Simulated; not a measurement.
# Rh2Si2Gd2, r2SCAN: a self-consistent calculation at fixed positions

Program: an electronic-structure code (development build), plane waves with its own PAW datasets. The cell is a known structure type with other elements put in, at an estimated volume. It was generated, and needn't be a real material.

## Input

Lengths are in Å, energies in eV and positions fractional. Keys for the starting density, mixing and convergence are left out.

```yaml
crystal:
  lattice:
    - [4.175142, 0.0, 0.0]
    - [0.0, 4.175142, 0.0]
    - [0.0, 0.0, 6.589381]
  atoms:
    - { symbol: Rh, position: [0.75, 0.25, 0.0] }
    - { symbol: Rh, position: [0.25, 0.75, 0.0] }
    - { symbol: Si, position: [0.25, 0.25, 0.175] }
    - { symbol: Si, position: [0.75, 0.75, 0.825] }
    - { symbol: Gd, position: [0.25, 0.25, 0.679] }
    - { symbol: Gd, position: [0.75, 0.75, 0.321] }
kpoints:
  mp_grid: { grid: [4, 4, 3], shift: [0.0, 0.0, 0.0] }
magnetization:
  spin_polarized: false
scf:
  occupations: { method: fermi_dirac }
  lower_state_search: standard
hamiltonian:
  pseudopotentials: { kind: paw }
  xc: r2scan
basis:
  ecutwfc: 500
```

## Result

- Free energy: -32790.8256 eV per cell, -5465.1376 eV per atom (its zero depends on the PAW datasets)
- Energy extrapolated to zero smearing: -32790.6858 eV per cell
- Valence electrons: 78
- k-points at the start of the run: 26 (the crystal's symmetry wasn't imposed)
- Spin: not polarised

Electrons near each atom are the smooth valence density's integral over a sphere (radii in Å: Rh 1.40, Si 1.40, Gd 1.40). The spheres may overlap, only waves up to 11 Å⁻¹ are summed, and the values aren't ionic charges.

| Atom | Electrons |
|---|---|
| Rh 1 | 16.71 |
| Rh 2 | 16.71 |
| Si 3 | 3.83 |
| Si 4 | 3.83 |
| Gd 5 | 15.90 |
| Gd 6 | 15.90 |

Long-wave Fourier components of the smooth valence density, as the integral over the cell of the density times exp(-iG·r), in electrons:

| h k l | d, Å | Re | Im |
|---|---|---|---|
| 0 0 1 | 6.589 | 20.0 | 0.00 |
| 0 1 1 | 3.527 | 18.6 | 0.00 |
| 0 1 -1 | 3.527 | -18.6 | 0.00 |
| 1 0 1 | 3.527 | 18.6 | 0.00 |
| 1 0 -1 | 3.527 | -18.6 | 0.00 |
| 0 0 2 | 3.295 | 6.82 | 0.00 |
| 1 1 0 | 2.952 | -1.63 | 0.00 |
| 1 -1 0 | 2.952 | 1.64 | 0.00 |
| 1 1 1 | 2.694 | 27.1 | 0.00 |
| 1 1 -1 | 2.694 | 27.1 | 0.00 |
| 1 -1 1 | 2.694 | -27.1 | 0.00 |
| 1 -1 -1 | 2.694 | -27.1 | 0.00 |
| 0 1 2 | 2.586 | -15.2 | 0.00 |
| 0 1 -2 | 2.586 | 15.2 | 0.00 |

This state isn't known to be the ground state. Spin polarisation was switched off, and a magnetic state may lie much lower.
